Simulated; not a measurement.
# Lu2Sb4, PBEsol: a self-consistent calculation at fixed positions

Program: an electronic-structure code (development build), plane waves with its own PAW datasets. The cell is a known structure type with other elements put in, at an estimated volume. It was generated, and needn't be a real material.

## Input

Lengths are in Å, energies in eV and positions fractional. Keys for the starting density, mixing and convergence are left out.

```yaml
crystal:
  lattice:
    - [0.0, 4.323497, 4.323497]
    - [4.323497, 0.0, 4.323497]
    - [4.323497, 4.323497, 0.0]
  atoms:
    - { symbol: Lu, position: [0.0, 0.0, 0.0] }
    - { symbol: Lu, position: [0.25, 0.25, 0.25] }
    - { symbol: Sb, position: [0.625, 0.625, 0.625] }
    - { symbol: Sb, position: [0.125, 0.625, 0.625] }
    - { symbol: Sb, position: [0.625, 0.625, 0.125] }
    - { symbol: Sb, position: [0.625, 0.125, 0.625] }
kpoints:
  mp_grid: { grid: [4, 4, 4], shift: [0.0, 0.0, 0.0] }
magnetization:
  spin_polarized: false
scf:
  occupations: { method: fermi_dirac }
  lower_state_search: "off"
hamiltonian:
  pseudopotentials: { kind: paw }
  xc: pbesol
basis:
  ecutwfc: 420
```

## Result

- Free energy: -54855.7590 eV per cell, -9142.6265 eV per atom (its zero depends on the PAW datasets)
- Energy extrapolated to zero smearing: -54855.6770 eV per cell
- Valence electrons: 110
- k-points at the start of the run: 8
- Spin: not polarised

Electrons near each atom are the smooth valence density's integral over a sphere (radii in Å: Lu 1.40, Sb 1.40). The spheres may overlap, only waves up to 11 Å⁻¹ are summed, and the values aren't ionic charges.

| Atom | Electrons |
|---|---|
| Lu 1 | 22.71 |
| Lu 2 | 22.71 |
| Sb 3 | 13.12 |
| Sb 4 | 13.12 |
| Sb 5 | 13.12 |
| Sb 6 | 13.12 |

Long-wave Fourier components of the smooth valence density, as its integral over the cell times exp(-iG·r), in electrons:

| h k l | d, Å | Re | Im |
|---|---|---|---|
| 0 0 1 | 4.992 | 4.21 | -4.21 |
| 0 1 0 | 4.992 | 4.21 | -4.21 |
| 1 0 0 | 4.992 | 4.21 | -4.21 |
| 1 1 1 | 4.992 | 4.21 | 4.21 |
| 0 1 -1 | 3.057 | 34.5 | 0.00 |
| 1 0 -1 | 3.057 | 34.5 | 0.00 |
| 1 1 2 | 3.057 | 34.5 | 0.00 |
| 1 2 1 | 3.057 | 34.5 | 0.00 |
| 1 -1 0 | 3.057 | 34.5 | 0.00 |
| 2 1 1 | 3.057 | 34.5 | 0.00 |
| 0 1 2 | 2.607 | 26.7 | 26.7 |
| 0 2 1 | 2.607 | 26.7 | 26.7 |
| 1 0 2 | 2.607 | 26.7 | 26.7 |
| 1 1 -1 | 2.607 | 26.7 | -26.7 |

This state isn't known to be the ground state.
